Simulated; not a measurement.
# Cu2Sc2O4, HSE06: a self-consistent calculation at fixed positions

Program: an electronic-structure code (development build), plane waves with its own PAW datasets. The cell matches entry 4000167 of the Crystallography Open Database, at 0.980 times its volume per atom.

## Input

Lengths are in Å, energies in eV and positions fractional. Keys for the starting density, mixing and convergence are left out.

```yaml
crystal:
  lattice:
    - [3.22062041, 0.0, 0.0]
    - [-1.61031021, 2.78914151, 0.0]
    - [0.0, 0.0, 11.35491701]
  atoms:
    - { symbol: Cu, position: [0.3333, 0.6667, 0.25] }
    - { symbol: Cu, position: [0.6666, 0.3333, 0.75] }
    - { symbol: Sc, position: [0.0, 0.0, 0.0] }
    - { symbol: Sc, position: [0.0, 0.0, 0.5] }
    - { symbol: O, position: [0.3333, 0.6667, 0.08994] }
    - { symbol: O, position: [0.6666, 0.3333, 0.58994] }
    - { symbol: O, position: [0.3333, 0.6667, 0.41006] }
    - { symbol: O, position: [0.6667, 0.3334, 0.91006] }
kpoints:
  mp_grid: { grid: [4, 4, 1], shift: [0, 0, 0] }
magnetization:
  spin_polarized: false
scf:
  occupations: { method: methfessel_paxton, width: 0.247 }
hamiltonian:
  pseudopotentials: { kind: paw }
  xc: hse06
basis:
  ecutwfc: 420
```

## Result

The hybrid ran on the mesh above. Its free energy and density were then corrected to a 6×6×2 mesh, by adding the change that a PBE run showed between the two meshes.

- Free energy: -19799.2652 eV per cell, -2474.9082 eV per atom (its zero depends on the PAW datasets)
- Valence electrons: 84
- k-points at the start of the run: 10
- Spin: not polarised

Electrons near each atom are the smooth valence density's integral over a sphere (radii in Å: Cu 1.40, Sc 1.40, O 0.95). The spheres may overlap, only waves up to 11 Å⁻¹ are summed, and the values aren't ionic charges.

| Atom | Electrons |
|---|---|
| Cu 1 | 19.11 |
| Cu 2 | 19.11 |
| Sc 3 | 9.89 |
| Sc 4 | 9.88 |
| O 5 | 5.83 |
| O 6 | 5.83 |
| O 7 | 5.83 |
| O 8 | 5.83 |

Long-wave Fourier components of the smooth valence density, as its integral over the cell times exp(-iG·r), in electrons:

| h k l | d, Å | Re | Im |
|---|---|---|---|
| 0 0 2 | 5.678 | -7.30 | 0.00 |
| 0 0 4 | 2.839 | 29.5 | 0.00 |
| 0 1 0 | 2.789 | -11.1 | 0.00 |
| 1 -1 0 | 2.789 | -11.1 | -0.01 |
| 1 0 0 | 2.789 | -11.1 | -0.01 |
| 0 1 1 | 2.709 | 31.9 | 0.00 |
| 0 1 -1 | 2.709 | -31.9 | 0.00 |
| 1 -1 1 | 2.709 | 31.8 | 0.01 |
| 1 -1 -1 | 2.709 | -31.8 | -0.01 |
| 1 0 1 | 2.709 | -31.8 | -0.01 |
| 1 0 -1 | 2.709 | 31.9 | 0.01 |
| 0 1 2 | 2.503 | 20.5 | 0.00 |
| 0 1 -2 | 2.503 | 20.5 | 0.00 |
| 1 -1 2 | 2.503 | 20.5 | 0.00 |

This state isn't known to be the ground state.
